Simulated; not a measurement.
# Y2Ge2K2S8, r2SCAN: a self-consistent calculation at fixed positions

Program: an electronic-structure code (development build), plane waves with its own PAW datasets. The cell is strained, with displaced atoms. It was generated, and needn't be a real material.

## Input

Lengths are in Å, energies in eV and positions fractional. Keys for the starting density, mixing and convergence are left out.

```yaml
crystal:
  lattice:
    - [6.320434, 0.018424, 0.077704]
    - [0.019035, 6.34513, 0.022669]
    - [-2.527589, 0.020291, 8.43481]
  atoms:
    - { symbol: "Y", position: [0.266945, 0.501577, 0.557677] }
    - { symbol: "Y", position: [0.748962, 0.976079, 0.459376] }
    - { symbol: Ge, position: [0.762296, 0.531817, 0.676488] }
    - { symbol: Ge, position: [0.234716, 0.032458, 0.340305] }
    - { symbol: K, position: [0.271501, 0.490868, 0.043264] }
    - { symbol: K, position: [0.70844, 0.996591, 0.936952] }
    - { symbol: S, position: [0.582914, 0.539827, 0.833888] }
    - { symbol: S, position: [0.442305, 0.985838, 0.167801] }
    - { symbol: S, position: [0.040255, 0.741403, 0.715903] }
    - { symbol: S, position: [0.972995, 0.260641, 0.274441] }
    - { symbol: S, position: [0.963491, 0.241057, 0.681421] }
    - { symbol: S, position: [0.028762, 0.75419, 0.289789] }
    - { symbol: S, position: [0.586398, 0.619485, 0.429132] }
    - { symbol: S, position: [0.419858, 0.078681, 0.579218] }
kpoints:
  mp_grid: { grid: [3, 3, 2], shift: [0.0, 0.5, 0.0] }
magnetization:
  spin_polarized: false
scf:
  occupations: { method: fermi_dirac }
  lower_state_search: "off"
hamiltonian:
  pseudopotentials: { kind: paw }
  xc: r2scan
basis:
  ecutwfc: 500
```

## Result

- Free energy: -26675.1189 eV per cell, -1905.3656 eV per atom (its zero depends on the PAW datasets)
- Energy extrapolated to zero smearing: -26675.1189 eV per cell
- Valence electrons: 116
- k-points at the start of the run: 10
- Spin: not polarised

Electrons near each atom are the smooth valence density's integral over a sphere (radii in Å: Y 1.40, Ge 1.40, K 1.40, S 1.32). The spheres may overlap, only waves up to 11 Å⁻¹ are summed, and the values aren't ionic charges.

| Atom | Electrons |
|---|---|
| Y 1 | 8.80 |
| Y 2 | 8.92 |
| Ge 3 | 13.80 |
| Ge 4 | 13.64 |
| K 5 | 7.81 |
| K 6 | 7.83 |
| S 7 | 5.61 |
| S 8 | 5.36 |
| S 9 | 5.50 |
| S 10 | 5.42 |
| S 11 | 5.45 |
| S 12 | 5.44 |
| S 13 | 5.54 |
| S 14 | 5.54 |

Long-wave Fourier components of the smooth valence density, as the integral over the cell of the density times exp(-iG·r), in electrons:

| h k l | d, Å | Re | Im |
|---|---|---|---|
| 0 0 1 | 8.465 | -25.9 | 2.34 |
| 0 1 0 | 6.345 | 0.68 | 3.87 |
| 1 0 0 | 6.077 | 0.29 | 0.61 |
| 1 0 -1 | 5.742 | 17.4 | 1.61 |
| 0 1 1 | 5.094 | -4.62 | -25.8 |
| 0 1 -1 | 5.061 | 0.64 | 23.9 |
| 1 1 0 | 4.405 | -6.44 | -3.67 |
| 1 0 1 | 4.396 | -24.7 | -0.87 |
| 1 -1 0 | 4.372 | 4.33 | 0.39 |
| 1 1 -1 | 4.263 | 4.81 | 8.88 |
| 1 -1 -1 | 4.252 | -6.63 | 8.37 |
| 0 0 2 | 4.232 | -3.15 | -0.61 |
| 1 0 -2 | 4.032 | -14.5 | -0.94 |
| 1 1 1 | 3.629 | 0.24 | 12.0 |

This state isn't known to be the ground state.
